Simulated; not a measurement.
# Eu2Lu2Cu2Te6, a composed functional: a self-consistent calculation at fixed positions

Program: an electronic-structure code (development build), plane waves with its own PAW datasets. The cell is strained, with displaced atoms. It was generated, and needn't be a real material.

## Input

Lengths are in Å, energies in eV and positions fractional. Keys for the starting density, mixing and convergence are left out.

```yaml
crystal:
  lattice:
    - [4.368062, 0.124729, 0.063254]
    - [1.976509, -7.262599, -0.072531]
    - [-0.163781, -0.162095, -11.14607]
  atoms:
    - { symbol: Eu, position: [0.764267, 0.498386, 0.764354] }
    - { symbol: Eu, position: [0.256286, 0.504286, 0.252432] }
    - { symbol: Lu, position: [0.026278, 0.982259, 0.9937] }
    - { symbol: Lu, position: [0.999694, 0.994745, 0.493749] }
    - { symbol: Cu, position: [0.454998, 0.062657, 0.745072] }
    - { symbol: Cu, position: [0.536526, 0.939045, 0.26097] }
    - { symbol: Te, position: [0.055111, 0.836397, 0.749344] }
    - { symbol: Te, position: [0.926707, 0.15852, 0.252309] }
    - { symbol: Te, position: [0.349026, 0.275969, 0.939766] }
    - { symbol: Te, position: [0.615867, 0.728471, 0.435755] }
    - { symbol: Te, position: [0.653506, 0.711203, 0.057073] }
    - { symbol: Te, position: [0.362233, 0.278359, 0.553916] }
kpoints:
  mp_grid: { grid: [4, 3, 2], shift: [0.5, 0.0, 0.5] }
magnetization:
  spin_polarized: false
scf:
  occupations: { method: fermi_dirac, width: 0.0748 }
  lower_state_search: standard
hamiltonian:
  pseudopotentials: { kind: paw }
  xc: { exchange: r2scan, correlation: pbe }
basis:
  ecutwfc: 500
```

## Result

- Free energy: -102269.1636 eV per cell, -8522.4303 eV per atom (its zero depends on the PAW datasets)
- Energy extrapolated to zero smearing: -102269.0514 eV per cell
- Valence electrons: 218
- k-points at the start of the run: 12
- Spin: not polarised

Electrons near each atom are the smooth valence density's integral over a sphere (radii in Å: Eu 1.40, Lu 1.40, Cu 1.40, Te 1.40). The spheres may overlap, only waves up to 11 Å⁻¹ are summed, and the values aren't ionic charges.

| Atom | Electrons |
|---|---|
| Eu 1 | 14.67 |
| Eu 2 | 14.68 |
| Lu 3 | 22.73 |
| Lu 4 | 22.75 |
| Cu 5 | 18.39 |
| Cu 6 | 18.48 |
| Te 7 | 14.27 |
| Te 8 | 14.27 |
| Te 9 | 14.22 |
| Te 10 | 14.28 |
| Te 11 | 14.21 |
| Te 12 | 14.21 |

Long-wave Fourier components of the smooth valence density, as its integral over the cell times exp(-iG·r), in electrons:

| h k l | d, Å | Re | Im |
|---|---|---|---|
| 0 0 1 | 11.139 | -0.91 | -0.66 |
| 0 1 0 | 7.314 | 54.2 | 3.46 |
| 0 1 1 | 6.193 | 5.88 | 1.64 |
| 0 1 -1 | 6.038 | -14.2 | 1.84 |
| 0 0 2 | 5.570 | -5.69 | 9.65 |
| 0 1 2 | 4.491 | 14.0 | 4.53 |
| 0 1 -2 | 4.373 | 16.4 | -0.78 |
| 1 0 0 | 4.245 | 0.09 | -3.94 |
| 1 1 0 | 4.117 | -3.84 | -0.84 |
| 1 0 -1 | 4.014 | -2.99 | -3.76 |
| 1 0 1 | 3.921 | 10.5 | 2.15 |
| 1 1 -1 | 3.885 | 6.22 | 0.11 |
| 1 1 1 | 3.838 | -7.33 | -5.93 |
| 0 0 3 | 3.713 | 2.99 | -0.52 |

This state isn't known to be the ground state.
